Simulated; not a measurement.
# Ag, r2SCAN: a self-consistent calculation at fixed positions

Program: an electronic-structure code (development build), plane waves with its own PAW datasets. The system is an isolated atom, molecule or cluster in a periodic box.

## Input

Lengths are in Å, energies in eV and positions fractional. Keys for the starting density, mixing and convergence are left out.

```yaml
crystal:
  lattice:
    - [11.388764, 0.0, 0.0]
    - [0.0, 10.07401, 0.0]
    - [0.0, 0.0, 10.787015]
  atoms:
    - { symbol: Ag, position: [0.922388, 0.634971, 0.950505] }
kpoints:
  mp_grid: { grid: [1, 1, 1], shift: [0.0, 0.0, 0.0] }
magnetization:
  spin_polarized: false
scf:
  occupations: { method: gaussian, width: 0.0433 }
  lower_state_search: "off"
hamiltonian:
  pseudopotentials: { kind: paw }
  xc: r2scan
basis:
  ecutwfc: 500
```

## Result

- Free energy: -7600.7349 eV per cell, -7600.7349 eV per atom (its zero depends on the PAW datasets)
- Energy extrapolated to zero smearing: -7600.7227 eV per cell
- Valence electrons: 19
- k-points at the start of the run: 1
- Spin: not polarised

Electrons near each atom are the smooth valence density's integral over a sphere (radii in Å: Ag 1.40). The spheres may overlap, only waves up to 11 Å⁻¹ are summed, and the values aren't ionic charges.

| Atom | Electrons |
|---|---|
| Ag 1 | 17.81 |

Long-wave Fourier components of the smooth valence density, as its integral over the cell times exp(-iG·r), in electrons:

| h k l | d, Å | Re | Im |
|---|---|---|---|
| 1 0 0 | 11.389 | 16.2 | 8.61 |
| 0 0 1 | 10.787 | 17.4 | 5.60 |
| 0 1 0 | 10.074 | -12.0 | 13.7 |
| 1 0 1 | 7.832 | 12.4 | 12.7 |
| 1 0 -1 | 7.832 | 17.5 | 3.12 |
| 1 1 0 | 7.546 | -16.5 | 6.22 |
| 1 -1 0 | 7.546 | -4.11 | -17.2 |
| 0 1 1 | 7.363 | -15.1 | 9.00 |
| 0 1 -1 | 7.363 | -7.04 | 16.1 |
| 1 1 1 | 6.183 | -17.0 | 0.84 |
| 1 1 -1 | 6.183 | -13.4 | 10.6 |
| 1 -1 1 | 6.183 | 1.29 | -17.0 |
| 1 -1 -1 | 6.183 | -8.86 | -14.6 |
| 2 0 0 | 5.694 | 9.40 | 13.9 |

This state isn't known to be the ground state.
